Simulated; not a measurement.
# Au2I6Cs2H, a composed functional: a self-consistent calculation at fixed positions

Program: an electronic-structure code (development build), plane waves with its own PAW datasets. The cell is a crystal's, with a point defect. It was generated, and needn't be a real material.

## Input

Lengths are in Å, energies in eV and positions fractional. Keys for the starting density, mixing and convergence are left out.

```yaml
crystal:
  lattice:
    - [-0.001259, 8.205877, 0.001423]
    - [8.20993, -0.001259, 0.003468]
    - [4.101805, 4.101271, -5.988275]
  atoms:
    - { symbol: Au, position: [0.983566, 0.007014, 0.998782] }
    - { symbol: Au, position: [0.488561, 0.493309, 0.010881] }
    - { symbol: I, position: [0.20994, 0.196224, 0.031523] }
    - { symbol: I, position: [0.226496, 0.765886, 0.006344] }
    - { symbol: I, position: [0.773989, 0.791807, 0.002176] }
    - { symbol: I, position: [0.775265, 0.2295, 0.002067] }
    - { symbol: I, position: [0.702212, 0.716955, 0.582922] }
    - { symbol: I, position: [0.278109, 0.279735, 0.423306] }
    - { symbol: Cs, position: [0.740912, 0.251526, 0.509824] }
    - { symbol: Cs, position: [0.268253, 0.756662, 0.491546] }
    - { symbol: H, position: [0.500363, 0.230819, 0.027484] }
kpoints:
  mp_grid: { grid: [3, 3, 3], shift: [0.0, 0.0, 0.5] }
magnetization:
  spin_polarized: false
scf:
  occupations: { method: fermi_dirac, width: 0.128 }
  lower_state_search: "off"
hamiltonian:
  pseudopotentials: { kind: paw }
  xc: { exchange: { rpbe: 0.68, slater: 0.32 }, correlation: vwn5 }
basis:
  ecutwfc: 420
```

## Result

- Free energy: -82685.4267 eV per cell, -7516.8570 eV per atom (its zero depends on the PAW datasets)
- Energy extrapolated to zero smearing: -82685.3532 eV per cell
- Valence electrons: 159
- k-points at the start of the run: 14
- Spin: not polarised

Electrons near each atom are the smooth valence density's integral over a sphere (radii in Å: Au 1.40, I 1.40, Cs 1.40, H 0.66). The spheres may overlap, only waves up to 11 Å⁻¹ are summed, and the values aren't ionic charges.

| Atom | Electrons |
|---|---|
| Au 1 | 18.11 |
| Au 2 | 17.96 |
| I 3 | 15.15 |
| I 4 | 15.13 |
| I 5 | 15.25 |
| I 6 | 15.19 |
| I 7 | 15.19 |
| I 8 | 15.23 |
| Cs 9 | 6.69 |
| Cs 10 | 6.69 |
| H 11 | 0.54 |

Long-wave Fourier components of the smooth valence density, as the integral over the cell of the density times exp(-iG·r), in electrons:

| h k l | d, Å | Re | Im |
|---|---|---|---|
| 0 1 0 | 6.775 | 6.76 | -1.89 |
| 1 0 0 | 6.771 | 1.34 | 0.36 |
| 0 1 1 | 6.770 | 1.50 | -1.36 |
| 1 0 1 | 6.769 | -1.01 | 1.25 |
| 0 0 1 | 5.991 | 53.6 | -4.46 |
| 1 -1 0 | 5.805 | 49.9 | 4.50 |
| 1 1 1 | 5.803 | 51.6 | 4.99 |
| 1 1 0 | 4.170 | 18.6 | -0.64 |
| 1 -1 1 | 4.170 | 15.8 | -1.02 |
| 1 -1 -1 | 4.168 | 17.6 | 3.98 |
| 1 1 2 | 4.166 | 18.8 | 2.07 |
| 0 2 1 | 4.105 | 16.2 | -0.82 |
| 2 0 1 | 4.103 | 15.5 | 7.05 |
| 0 1 -1 | 3.593 | 25.7 | -0.97 |

This state isn't known to be the ground state.
